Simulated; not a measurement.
# CH4, a composed functional: a self-consistent calculation at fixed positions

Program: an electronic-structure code (development build), plane waves with its own PAW datasets. The system is an isolated atom, molecule or cluster in a periodic box.

## Input

Lengths are in Å, energies in eV and positions fractional. Keys for the starting density, mixing and convergence are left out.

```yaml
crystal:
  lattice:
    - [11.791348, 0.0, 0.0]
    - [0.0, 11.624096, 0.0]
    - [0.0, 0.0, 11.805185]
  atoms:
    - { symbol: C, position: [0.517910642, 0.5151693, 0.492630556] }
    - { symbol: H, position: [0.55565332, 0.433800388, 0.500438157] }
    - { symbol: H, position: [0.572352755, 0.559087143, 0.427145996] }
    - { symbol: H, position: [0.427647245, 0.513032171, 0.458987101] }
    - { symbol: H, position: [0.516195142, 0.566199612, 0.572854004] }
kpoints:
  mp_grid: { grid: [1, 1, 1], shift: [0.0, 0.0, 0.0] }
magnetization:
  spin_polarized: false
scf:
  occupations: { method: fermi_dirac }
  lower_state_search: "off"
hamiltonian:
  pseudopotentials: { kind: paw }
  xc: { exchange: { slater: 0.32, rpw86: 0.68 }, correlation: pbe }
basis:
  ecutwfc: 420
```

## Result

- Free energy: -313.1042 eV per cell, -62.6208 eV per atom (its zero depends on the PAW datasets)
- Energy extrapolated to zero smearing: -313.1042 eV per cell
- Valence electrons: 8
- k-points at the start of the run: 1
- Spin: not polarised

Electrons near each atom are the smooth valence density's integral over a sphere (radii in Å: C 1.06, H 0.66). The spheres may overlap, only waves up to 11 Å⁻¹ are summed, and the values aren't ionic charges.

| Atom | Electrons |
|---|---|
| C 1 | 4.53 |
| H 2 | 0.92 |
| H 3 | 0.82 |
| H 4 | 0.81 |
| H 5 | 0.83 |

Long-wave Fourier components of the smooth valence density, as its integral over the cell times exp(-iG·r), in electrons:

| h k l | d, Å | Re | Im |
|---|---|---|---|
| 0 0 1 | 11.805 | -7.52 | -0.42 |
| 1 0 0 | 11.791 | -7.47 | 0.86 |
| 0 1 0 | 11.624 | -7.49 | 0.80 |
| 1 0 1 | 8.343 | 7.08 | -0.45 |
| 1 0 -1 | 8.343 | 6.98 | -1.15 |
| 0 1 1 | 8.283 | 7.08 | -0.29 |
| 0 1 -1 | 8.283 | 7.02 | -1.11 |
| 1 1 0 | 8.278 | 6.93 | -1.52 |
| 1 -1 0 | 8.278 | 7.08 | -0.03 |
| 1 1 1 | 6.778 | -6.59 | 1.07 |
| 1 1 -1 | 6.778 | -6.49 | 1.69 |
| 1 -1 1 | 6.778 | -6.68 | -0.32 |
| 1 -1 -1 | 6.778 | -6.62 | 0.44 |
| 0 0 2 | 5.903 | 6.25 | 0.74 |

This state isn't known to be the ground state.
